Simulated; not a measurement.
# Sr4Tm4C4, r2SCAN: a self-consistent calculation at fixed positions

Program: an electronic-structure code (development build), plane waves with its own PAW datasets. The cell is a known structure type with other elements put in, at an estimated volume. It was generated, and needn't be a real material.

## Input

Lengths are in Å, energies in eV and positions fractional. Keys for the starting density, mixing and convergence are left out.

```yaml
crystal:
  lattice:
    - [7.77097523, 0.0, 0.0]
    - [0.0, 4.65305872, 0.0]
    - [0.0, 0.0, 8.16814117]
  atoms:
    - { symbol: Sr, position: [0.0034, 0.25, 0.2909] }
    - { symbol: Sr, position: [0.4966, 0.75, 0.7909] }
    - { symbol: Sr, position: [0.5034, 0.25, 0.2091] }
    - { symbol: Sr, position: [0.9966, 0.75, 0.7091] }
    - { symbol: Tm, position: [0.339, 0.75, 0.4243] }
    - { symbol: Tm, position: [0.161, 0.25, 0.9243] }
    - { symbol: Tm, position: [0.839, 0.75, 0.0757] }
    - { symbol: Tm, position: [0.661, 0.25, 0.5757] }
    - { symbol: C, position: [0.2752, 0.25, 0.5927] }
    - { symbol: C, position: [0.2248, 0.75, 0.0927] }
    - { symbol: C, position: [0.7752, 0.25, 0.9073] }
    - { symbol: C, position: [0.7248, 0.75, 0.4073] }
kpoints:
  mp_grid: { grid: [3, 4, 3], shift: [0.0, 0.5, 0.0] }
magnetization:
  spin_polarized: false
scf:
  occupations: { method: fermi_dirac }
  lower_state_search: standard
hamiltonian:
  pseudopotentials: { kind: paw }
  xc: r2scan
basis:
  ecutwfc: 500
```

## Result

- Free energy: -66908.8648 eV per cell, -5575.7387 eV per atom (its zero depends on the PAW datasets)
- Energy extrapolated to zero smearing: -66908.2672 eV per cell
- Valence electrons: 148
- k-points at the start of the run: 8
- Spin: not polarised

Electrons near each atom are the smooth valence density's integral over a sphere (radii in Å: Sr 1.40, Tm 1.40, C 1.06). The spheres may overlap, only waves up to 11 Å⁻¹ are summed, and the values aren't ionic charges.

| Atom | Electrons |
|---|---|
| Sr 1 | 8.07 |
| Sr 2 | 8.07 |
| Sr 3 | 8.07 |
| Sr 4 | 8.07 |
| Tm 5 | 20.93 |
| Tm 6 | 20.93 |
| Tm 7 | 20.93 |
| Tm 8 | 20.93 |
| C 9 | 3.30 |
| C 10 | 3.30 |
| C 11 | 3.30 |
| C 12 | 3.30 |

Long-wave Fourier components of the smooth valence density, as its integral over the cell times exp(-iG·r), in electrons:

| h k l | d, Å | Re | Im |
|---|---|---|---|
| 1 0 1 | 5.630 | 32.3 | 0.00 |
| 1 0 -1 | 5.630 | 32.3 | 0.00 |
| 0 0 2 | 4.084 | 25.9 | 0.00 |
| 0 1 1 | 4.043 | 16.6 | 0.00 |
| 0 1 -1 | 4.043 | -16.6 | 0.00 |
| 2 0 0 | 3.885 | -19.5 | 0.00 |
| 1 0 2 | 3.615 | 37.4 | 0.00 |
| 1 0 -2 | 3.615 | -37.4 | 0.00 |
| 1 1 1 | 3.587 | -42.3 | 0.00 |
| 1 1 -1 | 3.587 | -42.3 | 0.00 |
| 1 -1 1 | 3.587 | 42.3 | 0.00 |
| 1 -1 -1 | 3.587 | 42.3 | 0.00 |
| 2 0 1 | 3.509 | 25.4 | 0.00 |
| 2 0 -1 | 3.509 | -25.4 | 0.00 |

This state isn't known to be the ground state.
